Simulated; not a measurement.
# Cl8Ga2Sc3Na, PBEsol: a self-consistent calculation at fixed positions

Program: an electronic-structure code (development build), plane waves with its own PAW datasets. The cell is a known structure type with other elements put in, then strained and with its atoms displaced. It was generated, and needn't be a real material.

## Input

Lengths are in Å, energies in eV and positions fractional. Keys for the starting density, mixing and convergence are left out.

```yaml
crystal:
  lattice:
    - [7.929681, -0.116392, -0.040661]
    - [-4.065639, 7.023489, -0.141559]
    - [-0.032771, -0.150662, 6.413423]
  atoms:
    - { symbol: Cl, position: [0.333925, 0.639104, 0.783072] }
    - { symbol: Cl, position: [0.695944, 0.305588, 0.219981] }
    - { symbol: Cl, position: [0.664837, 0.823963, 0.256073] }
    - { symbol: Cl, position: [0.164146, 0.85476, 0.224913] }
    - { symbol: Cl, position: [0.218519, 0.369777, 0.229372] }
    - { symbol: Cl, position: [0.83196, 0.615214, 0.760422] }
    - { symbol: Cl, position: [0.800951, 0.174562, 0.733411] }
    - { symbol: Cl, position: [0.362627, 0.187947, 0.788201] }
    - { symbol: Ga, position: [0.334408, 0.692501, 0.411918] }
    - { symbol: Ga, position: [0.67112, 0.386936, 0.585328] }
    - { symbol: Sc, position: [0.487912, 0.993836, 0.967593] }
    - { symbol: Sc, position: [0.012897, 0.512534, 0.972941] }
    - { symbol: Sc, position: [0.469322, 0.459086, 0.0434] }
    - { symbol: Na, position: [0.033443, 0.013915, 0.46638] }
kpoints:
  mp_grid: { grid: [3, 3, 3], shift: [0.5, 0.0, 0.5] }
magnetization:
  spin_polarized: false
scf:
  occupations: { method: fermi_dirac, width: 0.0166 }
  lower_state_search: "off"
hamiltonian:
  pseudopotentials: { kind: paw }
  xc: pbesol
basis:
  ecutwfc: 420
```

## Result

- Free energy: -23795.6805 eV per cell, -1699.6915 eV per atom (its zero depends on the PAW datasets)
- Energy extrapolated to zero smearing: -23795.6731 eV per cell
- Valence electrons: 124
- k-points at the start of the run: 14
- Spin: not polarised

Electrons near each atom are the smooth valence density's integral over a sphere (radii in Å: Cl 1.28, Ga 1.40, Sc 1.40, Na 1.40). The spheres may overlap, only waves up to 11 Å⁻¹ are summed, and the values aren't ionic charges.

| Atom | Electrons |
|---|---|
| Cl 1 | 6.28 |
| Cl 2 | 6.25 |
| Cl 3 | 6.20 |
| Cl 4 | 6.22 |
| Cl 5 | 6.38 |
| Cl 6 | 6.52 |
| Cl 7 | 6.21 |
| Cl 8 | 6.29 |
| Ga 9 | 11.90 |
| Ga 10 | 12.54 |
| Sc 11 | 9.47 |
| Sc 12 | 9.56 |
| Sc 13 | 9.81 |
| Na 14 | 8.21 |

Long-wave Fourier components of the smooth valence density, as its integral over the cell times exp(-iG·r), in electrons:

| h k l | d, Å | Re | Im |
|---|---|---|---|
| 1 -1 0 | 6.977 | -14.0 | -5.14 |
| 0 1 0 | 6.957 | -17.4 | -0.97 |
| 1 0 0 | 6.802 | -16.0 | -3.93 |
| 0 0 1 | 6.408 | 4.55 | -1.21 |
| 0 1 -1 | 4.828 | -16.5 | 0.91 |
| 1 -1 1 | 4.752 | 3.10 | -6.44 |
| 1 0 -1 | 4.742 | 4.88 | -4.00 |
| 1 -1 -1 | 4.688 | -19.2 | 6.85 |
| 0 1 1 | 4.607 | 4.36 | -7.94 |
| 1 0 1 | 4.590 | -18.4 | -4.68 |
| 1 -2 0 | 4.056 | 18.5 | 7.55 |
| 2 -1 0 | 3.963 | 18.4 | -5.67 |
| 1 1 0 | 3.953 | 19.6 | -0.63 |
| 2 -2 0 | 3.488 | 2.18 | -4.79 |

This state isn't known to be the ground state.
